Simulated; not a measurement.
# TmV, a composed functional: a self-consistent calculation at fixed positions

Program: an electronic-structure code (development build), plane waves with its own PAW datasets. The cell is a known structure type with other elements put in, at an estimated volume. It was generated, and needn't be a real material.

## Input

Lengths are in Å, energies in eV and positions fractional. Keys for the starting density, mixing and convergence are left out.

```yaml
crystal:
  lattice:
    - [3.72555526, 0.0, 0.0]
    - [0.0, 3.72555526, 0.0]
    - [0.0, 0.0, 3.72555526]
  atoms:
    - { symbol: Tm, position: [0.5, 0.5, 0.5], spin: 2.0 }
    - { symbol: V, position: [0.0, 0.0, 0.0], spin: -2.0 }
kpoints:
  mp_grid: { grid: [3, 3, 3], shift: [0, 0, 0] }
magnetization:
  spin_polarized: true
scf:
  occupations: { method: fermi_dirac }
hamiltonian:
  pseudopotentials: { kind: paw }
  xc:
    exchange: hjs_pbesol
    correlation: pbesol
    exx: { coeff: 0.243, omega: 0.205 }
basis:
  ecutwfc: 420
```

## Result

The hybrid ran on the mesh above. Its free energy and density were then corrected to a 5×5×5 mesh, by adding the change that a PBEsol run showed between the two meshes.

- Free energy: -15715.1472 eV per cell, -7857.5736 eV per atom (its zero depends on the PAW datasets)
- Valence electrons: 36
- Spin: collinear
- Total spin moment of the cell: about -1.6 μB

Electrons near each atom are the smooth valence density's integral over a sphere (radii in Å: Tm 1.40, V 1.40). The spheres may overlap, only waves up to 11 Å⁻¹ are summed, and the values aren't ionic charges. The spin moments are the program's own, from other spheres that don't overlap.

| Atom | Electrons | Spin moment, μB |
|---|---|---|
| Tm 1 | 20.64 | 1.77 |
| V 2 | 11.78 | -3.04 |

Long-wave Fourier components of the smooth valence density, as its integral over the cell times exp(-iG·r), in electrons:

| h k l | d, Å | Re | Im |
|---|---|---|---|
| 0 0 1 | 3.726 | -7.83 | 0.00 |
| 0 1 0 | 3.726 | -7.82 | 0.00 |
| 1 0 0 | 3.726 | -7.82 | 0.00 |
| 0 1 1 | 2.634 | 21.8 | 0.00 |
| 0 1 -1 | 2.634 | 21.8 | 0.00 |
| 1 0 1 | 2.634 | 21.8 | 0.00 |
| 1 0 -1 | 2.634 | 21.8 | 0.00 |
| 1 1 0 | 2.634 | 21.8 | 0.00 |
| 1 -1 0 | 2.634 | 21.8 | 0.00 |
| 1 1 1 | 2.151 | -6.09 | 0.00 |
| 1 1 -1 | 2.151 | -6.09 | 0.00 |
| 1 -1 1 | 2.151 | -6.07 | 0.00 |
| 1 -1 -1 | 2.151 | -6.07 | 0.00 |
| 0 0 2 | 1.863 | 16.0 | 0.00 |

This state isn't known to be the ground state. An open f shell has many self-consistent states, and a run often ends in a higher one.
